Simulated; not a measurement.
# Se8Ho4Cu2K2, PBE: a self-consistent calculation at fixed positions

Program: an electronic-structure code (development build), plane waves with its own PAW datasets. The cell is strained, with displaced atoms. It was generated, and needn't be a real material.

## Input

Lengths are in Å, energies in eV and positions fractional. Keys for the starting density, mixing and convergence are left out.

```yaml
crystal:
  lattice:
    - [3.969639, 0.034498, -0.047231]
    - [1.926497, -6.80232, -0.04574]
    - [0.164371, -0.045545, -13.894857]
  atoms:
    - { symbol: Se, position: [0.45813, 0.11107, 0.749419] }
    - { symbol: Se, position: [0.614919, 0.86991, 0.250702] }
    - { symbol: Se, position: [0.00304, 0.000495, 0.998016] }
    - { symbol: Se, position: [0.011831, 0.00168, 0.505749] }
    - { symbol: Se, position: [0.755495, 0.519197, 0.893675] }
    - { symbol: Se, position: [0.271562, 0.460902, 0.383993] }
    - { symbol: Se, position: [0.274808, 0.451118, 0.114251] }
    - { symbol: Se, position: [0.729385, 0.542376, 0.610925] }
    - { symbol: Ho, position: [0.631662, 0.72647, 0.06572] }
    - { symbol: Ho, position: [0.376981, 0.250153, 0.560768] }
    - { symbol: Ho, position: [0.377614, 0.271318, 0.938683] }
    - { symbol: Ho, position: [0.629683, 0.733873, 0.439123] }
    - { symbol: Cu, position: [0.842003, 0.311776, 0.745592] }
    - { symbol: Cu, position: [0.166277, 0.685324, 0.257521] }
    - { symbol: K, position: [0.12124, 0.791923, 0.750913] }
    - { symbol: K, position: [0.867316, 0.242165, 0.244626] }
kpoints:
  mp_grid: { grid: [5, 3, 2], shift: [0.5, 0.5, 0.5] }
magnetization:
  spin_polarized: false
scf:
  occupations: { method: fermi_dirac }
  lower_state_search: "off"
hamiltonian:
  pseudopotentials: { kind: paw }
  xc: pbe
basis:
  ecutwfc: 420
```

## Result

- Free energy: -105367.7093 eV per cell, -6585.4818 eV per atom (its zero depends on the PAW datasets)
- Energy extrapolated to zero smearing: -105366.3720 eV per cell
- Valence electrons: 268
- k-points at the start of the run: 15
- Spin: not polarised

Electrons near each atom are the smooth valence density's integral over a sphere (radii in Å: Se 1.40, Ho 1.40, Cu 1.40, K 1.40). The spheres may overlap, only waves up to 11 Å⁻¹ are summed, and the values aren't ionic charges.

| Atom | Electrons |
|---|---|
| Se 1 | 15.20 |
| Se 2 | 15.26 |
| Se 3 | 15.08 |
| Se 4 | 15.16 |
| Se 5 | 15.22 |
| Se 6 | 15.19 |
| Se 7 | 15.20 |
| Se 8 | 15.14 |
| Ho 9 | 18.96 |
| Ho 10 | 19.00 |
| Ho 11 | 19.05 |
| Ho 12 | 19.00 |
| Cu 13 | 18.63 |
| Cu 14 | 18.80 |
| K 15 | 7.90 |
| K 16 | 7.91 |

Long-wave Fourier components of the smooth valence density, as its integral over the cell times exp(-iG·r), in electrons:

| h k l | d, Å | Re | Im |
|---|---|---|---|
| 0 0 1 | 13.892 | -1.04 | -0.73 |
| 0 0 2 | 6.946 | 12.1 | -1.27 |
| 0 1 0 | 6.819 | -25.0 | -1.86 |
| 0 1 1 | 6.138 | 53.6 | 2.40 |
| 0 1 -1 | 6.105 | -59.6 | -8.01 |
| 0 1 2 | 4.883 | 3.78 | -4.03 |
| 0 1 -2 | 4.849 | 6.30 | 0.63 |
| 0 0 3 | 4.631 | 3.19 | 2.97 |
| 0 1 3 | 3.843 | 9.53 | 0.76 |
| 1 0 0 | 3.828 | -19.6 | 4.97 |
| 0 1 -3 | 3.819 | -16.1 | 2.56 |
| 1 1 0 | 3.793 | -17.2 | 1.56 |
| 1 0 1 | 3.711 | -20.5 | 1.76 |
| 1 1 1 | 3.682 | 27.1 | 3.18 |

This state isn't known to be the ground state.
